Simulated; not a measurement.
# Mn3Ru3Ag3, PBE: a self-consistent calculation at fixed positions

Program: an electronic-structure code (development build), plane waves with its own PAW datasets. The cell is a known structure type with other elements put in, at an estimated volume. It was generated, and needn't be a real material.

## Input

Lengths are in Å, energies in eV and positions fractional. Keys for the starting density, mixing and convergence are left out.

```yaml
crystal:
  lattice:
    - [6.435853, 0.0, 0.0]
    - [-3.217927, 5.573614, 0.0]
    - [0.0, 0.0, 3.569822]
  atoms:
    - { symbol: Mn, position: [0.594, 0.0, 0.5] }
    - { symbol: Mn, position: [0.406, 0.406, 0.5] }
    - { symbol: Mn, position: [0.0, 0.594, 0.5] }
    - { symbol: Ru, position: [0.257, 0.0, 0.0] }
    - { symbol: Ru, position: [0.743, 0.743, 0.0] }
    - { symbol: Ru, position: [0.0, 0.257, 0.0] }
    - { symbol: Ag, position: [0.0, 0.0, 0.5] }
    - { symbol: Ag, position: [0.3333, 0.6667, 0.0] }
    - { symbol: Ag, position: [0.6667, 0.3333, 0.0] }
kpoints:
  mp_grid: { grid: [3, 3, 5], shift: [0.0, 0.0, 0.5] }
magnetization:
  spin_polarized: false
scf:
  occupations: { method: fermi_dirac }
  lower_state_search: "off"
hamiltonian:
  pseudopotentials: { kind: paw }
  xc: pbe
basis:
  ecutwfc: 420
```

## Result

- Free energy: -52091.8769 eV per cell, -5787.9863 eV per atom (its zero depends on the PAW datasets)
- Energy extrapolated to zero smearing: -52091.5828 eV per cell
- Valence electrons: 150
- k-points at the start of the run: 12
- Spin: not polarised

Electrons near each atom are the smooth valence density's integral over a sphere (radii in Å: Mn 1.40, Ru 1.40, Ag 1.40). The spheres may overlap, only waves up to 11 Å⁻¹ are summed, and the values aren't ionic charges.

| Atom | Electrons |
|---|---|
| Mn 1 | 14.41 |
| Mn 2 | 14.41 |
| Mn 3 | 14.41 |
| Ru 4 | 15.38 |
| Ru 5 | 15.38 |
| Ru 6 | 15.38 |
| Ag 7 | 19.04 |
| Ag 8 | 18.70 |
| Ag 9 | 18.70 |

Long-wave Fourier components of the smooth valence density, as its integral over the cell times exp(-iG·r), in electrons:

| h k l | d, Å | Re | Im |
|---|---|---|---|
| 1 0 0 | 5.574 | 3.66 | 0.00 |
| 0 1 0 | 5.574 | 3.66 | 0.00 |
| 1 -1 0 | 5.574 | 3.64 | 0.00 |
| 0 0 1 | 3.570 | 13.0 | 0.00 |
| 1 1 0 | 3.218 | 14.6 | 0.69 |
| 1 -2 0 | 3.218 | 14.6 | 0.69 |
| 2 -1 0 | 3.218 | 14.6 | -0.69 |
| 0 1 1 | 3.006 | -9.47 | 0.00 |
| 0 1 -1 | 3.006 | -9.47 | 0.00 |
| 1 0 1 | 3.006 | -9.47 | 0.00 |
| 1 0 -1 | 3.006 | -9.47 | 0.00 |
| 1 -1 1 | 3.006 | -9.48 | 0.00 |
| 1 -1 -1 | 3.006 | -9.48 | 0.00 |
| 2 0 0 | 2.787 | 8.47 | 0.00 |

This state isn't known to be the ground state.
